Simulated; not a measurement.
# SiCs2, a composed functional: a self-consistent calculation at fixed positions

Program: an electronic-structure code (development build), plane waves with its own PAW datasets. The cell is a crystal's, with a point defect. It was generated, and needn't be a real material.

## Input

Lengths are in Å, energies in eV and positions fractional. Keys for the starting density, mixing and convergence are left out.

```yaml
crystal:
  lattice:
    - [4.282699, 2.498703, 0.088519]
    - [4.273078, -2.482838, 0.020457]
    - [1.096522, -2.602441, -8.213563]
  atoms:
    - { symbol: Si, position: [0.242663, 0.486892, 0.735259] }
    - { symbol: Cs, position: [0.043312, 0.916242, 0.995982] }
    - { symbol: Cs, position: [0.508209, 0.983174, 0.525022] }
kpoints:
  mp_grid: { grid: [3, 3, 1], shift: [0, 0, 0] }
magnetization:
  spin_polarized: false
scf:
  occupations: { method: gaussian, width: 0.1392 }
hamiltonian:
  pseudopotentials: { kind: paw }
  xc:
    exchange: hjs_pbesol
    correlation: pbesol
    exx: { coeff: 0.205, omega: 0.247 }
basis:
  ecutwfc: 420
```

## Result

The hybrid ran on the mesh above. Its free energy and density were then corrected to a 4×5×3 mesh, by adding the change that a PBEsol run showed between the two meshes.

- Free energy: -11840.0112 eV per cell, -3946.6704 eV per atom (its zero depends on the PAW datasets)
- Valence electrons: 22
- k-points at the start of the run: 5
- Spin: not polarised

Electrons near each atom are the smooth valence density's integral over a sphere (radii in Å: Si 1.40, Cs 1.40). The spheres may overlap, only waves up to 11 Å⁻¹ are summed, and the values aren't ionic charges.

| Atom | Electrons |
|---|---|
| Si 1 | 2.85 |
| Cs 2 | 6.68 |
| Cs 3 | 6.70 |

Long-wave Fourier components of the smooth valence density, as its integral over the cell times exp(-iG·r), in electrons:

| h k l | d, Å | Re | Im |
|---|---|---|---|
| 0 0 1 | 8.191 | -0.26 | 5.06 |
| 1 1 0 | 4.247 | -0.43 | 3.20 |
| 0 1 1 | 4.232 | -0.31 | 0.61 |
| 1 0 0 | 4.207 | -0.05 | -3.31 |
| 1 0 -1 | 4.130 | 7.33 | -0.80 |
| 0 0 2 | 4.095 | 7.57 | -1.57 |
| 0 1 0 | 4.060 | 6.81 | 2.71 |
| 1 1 1 | 3.971 | 7.13 | 0.37 |
| 1 1 -1 | 3.597 | 9.43 | 1.83 |
| 0 1 2 | 3.517 | 8.65 | 1.74 |
| 1 0 1 | 3.446 | 8.79 | -1.51 |
| 1 0 -2 | 3.323 | 0.12 | -0.71 |
| 0 1 -1 | 3.239 | -0.33 | 1.99 |
| 1 1 2 | 3.144 | 0.31 | 0.63 |

This state isn't known to be the ground state.
